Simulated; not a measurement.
# Sr4Fe2F2O6, r2SCAN: a self-consistent calculation at fixed positions

Program: an electronic-structure code (development build), plane waves with its own PAW datasets. The cell is a slab in vacuum. It was generated, and needn't be a real material.

## Input

Lengths are in Å, energies in eV and positions fractional. Keys for the starting density, mixing and convergence are left out.

```yaml
crystal:
  lattice:
    - [3.866878, 0.0, 0.0]
    - [-0.149867, -13.013351, 0.0]
    - [0.0, 0.0, 19.12178611]
  atoms:
    - { symbol: Sr, position: [0.24838, 0.115966, 0.4496309] }
    - { symbol: Sr, position: [0.766016, 0.873938, 0.55217465] }
    - { symbol: Sr, position: [0.224276, 0.404408, 0.45572887] }
    - { symbol: Sr, position: [0.76091, 0.596597, 0.54347689] }
    - { symbol: Fe, position: [0.763211, 0.271736, 0.55548086] }
    - { symbol: Fe, position: [0.233352, 0.728964, 0.45341892] }
    - { symbol: F, position: [0.806541, 0.075398, 0.55047575] }
    - { symbol: F, position: [0.274265, 0.939949, 0.44603548] }
    - { symbol: O, position: [0.26295, 0.238204, 0.55411822] }
    - { symbol: O, position: [0.779052, 0.239635, 0.45015412] }
    - { symbol: O, position: [0.760657, 0.748591, 0.44451914] }
    - { symbol: O, position: [0.282735, 0.747631, 0.5547299] }
    - { symbol: O, position: [0.754644, 0.412801, 0.54424416] }
    - { symbol: O, position: [0.254864, 0.585149, 0.44933039] }
kpoints:
  mp_grid: { grid: [5, 2, 1], shift: [0.5, 0.0, 0.0] }
magnetization:
  spin_polarized: false
scf:
  occupations: { method: fermi_dirac, width: 0.0546 }
  lower_state_search: "off"
hamiltonian:
  pseudopotentials: { kind: paw }
  xc: r2scan
efield:
  axis: 3
  dipole_correction: true
basis:
  ecutwfc: 500
```

## Result

- Free energy: -28230.1358 eV per cell, -2016.4383 eV per atom (its zero depends on the PAW datasets)
- Energy extrapolated to zero smearing: -28230.0831 eV per cell
- Valence electrons: 122
- k-points at the start of the run: 6
- Spin: not polarised

Electrons near each atom are the smooth valence density's integral over a sphere (radii in Å: Sr 1.40, Fe 1.40, F 0.96, O 0.95). The spheres may overlap, only waves up to 11 Å⁻¹ are summed, and the values aren't ionic charges.

| Atom | Electrons |
|---|---|
| Sr 1 | 8.07 |
| Sr 2 | 8.00 |
| Sr 3 | 8.07 |
| Sr 4 | 8.07 |
| Fe 5 | 15.86 |
| Fe 6 | 16.10 |
| F 7 | 6.68 |
| F 8 | 6.70 |
| O 9 | 5.59 |
| O 10 | 5.59 |
| O 11 | 5.62 |
| O 12 | 5.63 |
| O 13 | 5.67 |
| O 14 | 5.65 |

Long-wave Fourier components of the smooth valence density, as its integral over the cell times exp(-iG·r), in electrons:

| h k l | d, Å | Re | Im |
|---|---|---|---|
| 0 0 1 | 19.122 | -115 | 0.61 |
| 0 1 0 | 13.013 | -2.95 | -0.20 |
| 0 1 1 | 10.758 | 9.98 | -0.06 |
| 0 1 -1 | 10.758 | -3.93 | 0.22 |
| 0 0 2 | 9.561 | 93.8 | -0.97 |
| 0 1 2 | 7.705 | -16.2 | 0.50 |
| 0 1 -2 | 7.705 | 9.79 | -0.03 |
| 0 2 0 | 6.507 | -30.6 | -2.69 |
| 0 0 3 | 6.374 | -64.0 | 0.95 |
| 0 2 1 | 6.160 | 25.6 | 0.85 |
| 0 2 -1 | 6.160 | 31.5 | 4.33 |
| 0 1 3 | 5.724 | 20.9 | -1.04 |
| 0 1 -3 | 5.724 | -14.0 | -0.33 |
| 0 2 2 | 5.379 | -17.5 | 0.69 |

This state isn't known to be the ground state.
